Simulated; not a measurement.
# S4Al4Nb2, r2SCAN: a self-consistent calculation at fixed positions

Program: an electronic-structure code (development build), plane waves with its own PAW datasets. The cell is a known structure type with other elements put in, at an estimated volume. It was generated, and needn't be a real material.

## Input

Lengths are in Å, energies in eV and positions fractional. Keys for the starting density, mixing and convergence are left out.

```yaml
crystal:
  lattice:
    - [-0.691353, 0.0, 5.713043]
    - [-0.345676, -5.074771, 2.856521]
    - [5.409506, 0.0, 2.856521]
  atoms:
    - { symbol: S, position: [0.856, 0.0, 0.326] }
    - { symbol: S, position: [0.144, 0.0, 0.674] }
    - { symbol: Al, position: [0.431, 0.584, 0.234] }
    - { symbol: Al, position: [0.985, 0.584, 0.766] }
    - { symbol: Al, position: [0.569, 0.416, 0.766] }
    - { symbol: Al, position: [0.015, 0.416, 0.234] }
    - { symbol: Nb, position: [0.13, 0.74, 0.0] }
    - { symbol: Nb, position: [0.87, 0.26, 0.0] }
    - { symbol: S, position: [0.657, 0.0, 0.146] }
    - { symbol: S, position: [0.343, 0.0, 0.854] }
kpoints:
  mp_grid: { grid: [4, 4, 3], shift: [0.0, 0.0, 0.5] }
magnetization:
  spin_polarized: false
scf:
  occupations: { method: fermi_dirac }
  lower_state_search: "off"
hamiltonian:
  pseudopotentials: { kind: paw }
  xc: r2scan
basis:
  ecutwfc: 500
```

## Result

- Free energy: -14903.5457 eV per cell, -1490.3546 eV per atom (its zero depends on the PAW datasets)
- Energy extrapolated to zero smearing: -14903.4828 eV per cell
- Valence electrons: 62
- k-points at the start of the run: 17
- Spin: not polarised

Electrons near each atom are the smooth valence density's integral over a sphere (radii in Å: S 1.32, Al 1.40, Nb 1.40). The spheres may overlap, only waves up to 11 Å⁻¹ are summed, and the values aren't ionic charges.

| Atom | Electrons |
|---|---|
| S 1 | 6.13 |
| S 2 | 6.13 |
| Al 3 | 2.31 |
| Al 4 | 2.31 |
| Al 5 | 2.31 |
| Al 6 | 2.31 |
| Nb 7 | 12.76 |
| Nb 8 | 12.76 |
| S 9 | 6.16 |
| S 10 | 6.16 |

Long-wave Fourier components of the smooth valence density, as its integral over the cell times exp(-iG·r), in electrons:

| h k l | d, Å | Re | Im |
|---|---|---|---|
| 0 0 1 | 5.713 | 23.8 | 0.00 |
| 0 1 0 | 5.075 | 10.5 | 0.00 |
| 1 0 0 | 4.750 | 14.5 | 0.00 |
| 1 1 0 | 4.750 | 14.5 | 0.00 |
| 1 0 1 | 4.399 | 17.8 | 0.00 |
| 1 1 1 | 4.399 | 17.8 | 0.00 |
| 0 1 1 | 3.794 | -0.57 | 0.00 |
| 0 1 -1 | 3.794 | -0.57 | 0.00 |
| 1 1 -1 | 3.191 | -0.45 | 0.00 |
| 1 0 -1 | 3.191 | -0.45 | 0.00 |
| 1 0 2 | 2.883 | 8.55 | 0.00 |
| 1 1 2 | 2.883 | 8.55 | 0.00 |
| 1 2 0 | 2.863 | -10.1 | 0.00 |
| 1 -1 0 | 2.863 | -10.1 | 0.00 |

This state isn't known to be the ground state.
